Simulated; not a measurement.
# B2Co2Ho, PBE: a self-consistent calculation at fixed positions

Program: an electronic-structure code (development build), plane waves with its own PAW datasets. The cell is a known structure type with other elements put in, then strained and with its atoms displaced. It was generated, and needn't be a real material.

## Input

Lengths are in Å, energies in eV and positions fractional. Keys for the starting density, mixing and convergence are left out.

```yaml
crystal:
  lattice:
    - [-0.028268, 3.587758, 0.017613]
    - [3.548099, -0.028268, 0.006415]
    - [1.751345, 1.756212, -4.719358]
  atoms:
    - { symbol: B, position: [0.401187, 0.405588, 0.231923] }
    - { symbol: B, position: [0.641019, 0.626733, 0.739695] }
    - { symbol: Co, position: [0.735487, 0.25133, 0.516686] }
    - { symbol: Co, position: [0.272289, 0.773225, 0.470436] }
    - { symbol: Ho, position: [0.024316, 0.958892, 0.000182] }
kpoints:
  mp_grid: { grid: [5, 5, 4], shift: [0.0, 0.5, 0.5] }
magnetization:
  spin_polarized: true
scf:
  occupations: { method: fermi_dirac }
hamiltonian:
  pseudopotentials: { kind: paw }
  xc: pbe
basis:
  ecutwfc: 420
```

## Result

- Free energy: -21885.2529 eV per cell, -4377.0506 eV per atom (its zero depends on the PAW datasets)
- Energy extrapolated to zero smearing: -21885.1736 eV per cell
- Valence electrons: 61
- k-points at the start of the run: 50
- Spin: collinear
- Total spin moment of the cell: about 3.9 μB

Electrons near each atom are the smooth valence density's integral over a sphere (radii in Å: B 1.15, Co 1.39, Ho 1.40). The spheres may overlap, only waves up to 11 Å⁻¹ are summed, and the values aren't ionic charges. The spin moments are the program's own, from other spheres that don't overlap.

| Atom | Electrons | Spin moment, μB |
|---|---|---|
| B 1 | 2.81 | 0.00 |
| B 2 | 2.83 | 0.00 |
| Co 3 | 17.17 | 0.05 |
| Co 4 | 17.16 | 0.07 |
| Ho 5 | 18.96 | 3.77 |

Long-wave Fourier components of the smooth valence density, as its integral over the cell times exp(-iG·r), in electrons:

| h k l | d, Å | Re | Im |
|---|---|---|---|
| 0 0 1 | 4.731 | -12.3 | -1.21 |
| 1 0 0 | 3.365 | 8.90 | -1.83 |
| 1 0 1 | 3.343 | 11.2 | -2.14 |
| 0 1 0 | 3.326 | 13.3 | 3.82 |
| 0 1 1 | 3.318 | 13.9 | 3.65 |
| 1 -1 0 | 2.543 | -9.96 | -6.01 |
| 1 1 1 | 2.503 | -9.06 | 2.31 |
| 1 0 -1 | 2.381 | 17.8 | -2.31 |
| 0 0 2 | 2.366 | 30.1 | 1.33 |
| 0 1 -1 | 2.362 | 7.13 | 3.19 |
| 1 0 2 | 2.357 | 15.9 | -1.43 |
| 0 1 2 | 2.353 | 7.12 | 2.88 |
| 1 -1 -1 | 2.244 | 30.1 | -3.93 |
| 1 -1 1 | 2.236 | 30.4 | -2.24 |

This state isn't known to be the ground state. An open f shell has many self-consistent states, and a run often ends in a higher one.
